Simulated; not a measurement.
# Au4Zr2, HSE06: a self-consistent calculation at fixed positions

Program: an electronic-structure code (development build), plane waves with its own PAW datasets. The cell is a known structure type with other elements put in, at an estimated volume. It was generated, and needn't be a real material.

## Input

Lengths are in Å, energies in eV and positions fractional. Keys for the starting density, mixing and convergence are left out.

```yaml
crystal:
  lattice:
    - [0.0, 3.916615, 3.916615]
    - [3.916615, 0.0, 3.916615]
    - [3.916615, 3.916615, 0.0]
  atoms:
    - { symbol: Au, position: [0.625, 0.625, 0.625] }
    - { symbol: Au, position: [0.125, 0.625, 0.625] }
    - { symbol: Au, position: [0.625, 0.625, 0.125] }
    - { symbol: Au, position: [0.625, 0.125, 0.625] }
    - { symbol: Zr, position: [0.0, 0.0, 0.0] }
    - { symbol: Zr, position: [0.25, 0.25, 0.25] }
kpoints:
  mp_grid: { grid: [2, 2, 2], shift: [0, 0, 0] }
magnetization:
  spin_polarized: false
scf:
  occupations: { method: fermi_dirac }
hamiltonian:
  pseudopotentials: { kind: paw }
  xc: hse06
basis:
  ecutwfc: 420
```

## Result

The hybrid ran on the mesh above. Its free energy and density were then corrected to a 4×4×4 mesh, by adding the change that a PBE run showed between the two meshes.

- Free energy: -60981.5290 eV per cell, -10163.5882 eV per atom (its zero depends on the PAW datasets)
- Valence electrons: 100
- k-points at the start of the run: 3
- Spin: not polarised

Electrons near each atom are the smooth valence density's integral over a sphere (radii in Å: Au 1.40, Zr 1.40). The spheres may overlap, only waves up to 11 Å⁻¹ are summed, and the values aren't ionic charges.

| Atom | Electrons |
|---|---|
| Au 1 | 17.98 |
| Au 2 | 17.98 |
| Au 3 | 17.98 |
| Au 4 | 17.98 |
| Zr 5 | 9.70 |
| Zr 6 | 9.70 |

Long-wave Fourier components of the smooth valence density, as its integral over the cell times exp(-iG·r), in electrons:

| h k l | d, Å | Re | Im |
|---|---|---|---|
| 0 0 1 | 4.522 | -13.2 | 13.2 |
| 0 1 0 | 4.522 | -13.2 | 13.2 |
| 1 0 0 | 4.522 | -13.2 | 13.2 |
| 1 1 1 | 4.522 | -13.2 | -13.2 |
| 0 1 -1 | 2.769 | 10.4 | 0.00 |
| 1 0 -1 | 2.769 | 10.4 | 0.00 |
| 1 1 2 | 2.769 | 10.4 | 0.00 |
| 1 2 1 | 2.769 | 10.4 | 0.00 |
| 1 -1 0 | 2.769 | 10.4 | 0.00 |
| 2 1 1 | 2.769 | 10.4 | 0.00 |
| 1 2 2 | 2.362 | 17.0 | -17.0 |
| 2 1 2 | 2.362 | 17.0 | -17.0 |
| 0 1 2 | 2.362 | 17.0 | 17.0 |
| 0 2 1 | 2.362 | 17.0 | 17.0 |

This state isn't known to be the ground state.
